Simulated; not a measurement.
# Re2F6NaMo, r2SCAN +U: a self-consistent calculation at fixed positions

Program: an electronic-structure code (development build), plane waves with its own PAW datasets. The cell is a known structure type with other elements put in, at an estimated volume. It was generated, and needn't be a real material.

## Input

Lengths are in Å, energies in eV and positions fractional. Keys for the starting density, mixing and convergence are left out.

```yaml
crystal:
  lattice:
    - [0.0, 4.075345, 4.075345]
    - [4.075345, 0.0, 4.075345]
    - [4.075345, 4.075345, 0.0]
  atoms:
    - { symbol: Re, position: [0.25, 0.25, 0.25], spin: 2.0 }
    - { symbol: Re, position: [0.75, 0.75, 0.75], spin: 2.0 }
    - { symbol: F, position: [0.765, 0.235, 0.235] }
    - { symbol: F, position: [0.235, 0.765, 0.235] }
    - { symbol: F, position: [0.235, 0.765, 0.765] }
    - { symbol: F, position: [0.765, 0.235, 0.765] }
    - { symbol: F, position: [0.235, 0.235, 0.765] }
    - { symbol: F, position: [0.765, 0.765, 0.235] }
    - { symbol: Na, position: [0.5, 0.5, 0.5] }
    - { symbol: Mo, position: [0.0, 0.0, 0.0], spin: 2.0 }
kpoints:
  mp_grid: { grid: [4, 4, 4], shift: [0.0, 0.0, 0.0] }
magnetization:
  spin_polarized: true
scf:
  occupations: { method: fermi_dirac }
hamiltonian:
  pseudopotentials: { kind: paw }
  xc: r2scan
  hubbard:
    projectors: all-electron-ortho-atomic
    sites:
      - { species: Mo, l: d, u_eff: 2.87 }
      - { species: Re, l: d, u_eff: 1.06 }
    double_counting: amf
basis:
  ecutwfc: 500
```

## Result

- Free energy: -33069.0805 eV per cell, -3306.9080 eV per atom (its zero depends on the PAW datasets)
- Energy extrapolated to zero smearing: -33069.0799 eV per cell
- Valence electrons: 95
- k-points at the start of the run: 36 (the crystal's symmetry wasn't imposed)
- Spin: collinear
- Total spin moment of the cell: about 3.0 μB

Electrons near each atom are the smooth valence density's integral over a sphere (radii in Å: Re 1.40, F 0.96, Na 1.40, Mo 1.40). The spheres may overlap, only waves up to 11 Å⁻¹ are summed, and the values aren't ionic charges. The spin moments are the program's own, from other spheres that don't overlap.

| Atom | Electrons | Spin moment, μB |
|---|---|---|
| Re 1 | 12.92 | -4.34 |
| Re 2 | 12.90 | 4.39 |
| F 3 | 6.81 | 0.07 |
| F 4 | 6.81 | 0.07 |
| F 5 | 6.81 | 0.07 |
| F 6 | 6.81 | 0.07 |
| F 7 | 6.81 | 0.07 |
| F 8 | 6.81 | 0.07 |
| Na 9 | 8.74 | 0.00 |
| Mo 10 | 13.83 | 1.42 |

Long-wave Fourier components of the smooth valence density, as its integral over the cell times exp(-iG·r), in electrons:

| h k l | d, Å | Re | Im |
|---|---|---|---|
| 0 0 1 | 4.706 | 6.43 | -0.02 |
| 0 1 0 | 4.706 | 6.43 | -0.02 |
| 1 0 0 | 4.706 | 6.43 | -0.02 |
| 1 1 1 | 4.706 | 6.43 | 0.02 |
| 0 1 1 | 4.075 | 8.85 | 0.00 |
| 1 0 1 | 4.075 | 8.85 | 0.00 |
| 1 1 0 | 4.075 | 8.85 | 0.00 |
| 1 2 1 | 2.882 | 19.3 | 0.00 |
| 2 1 1 | 2.882 | 19.3 | 0.00 |
| 0 1 -1 | 2.882 | 19.3 | 0.00 |
| 1 0 -1 | 2.882 | 19.3 | 0.00 |
| 1 1 2 | 2.882 | 19.3 | 0.00 |
| 1 -1 0 | 2.882 | 19.3 | 0.00 |
| 0 1 2 | 2.458 | -0.80 | 0.00 |

This state isn't known to be the ground state.
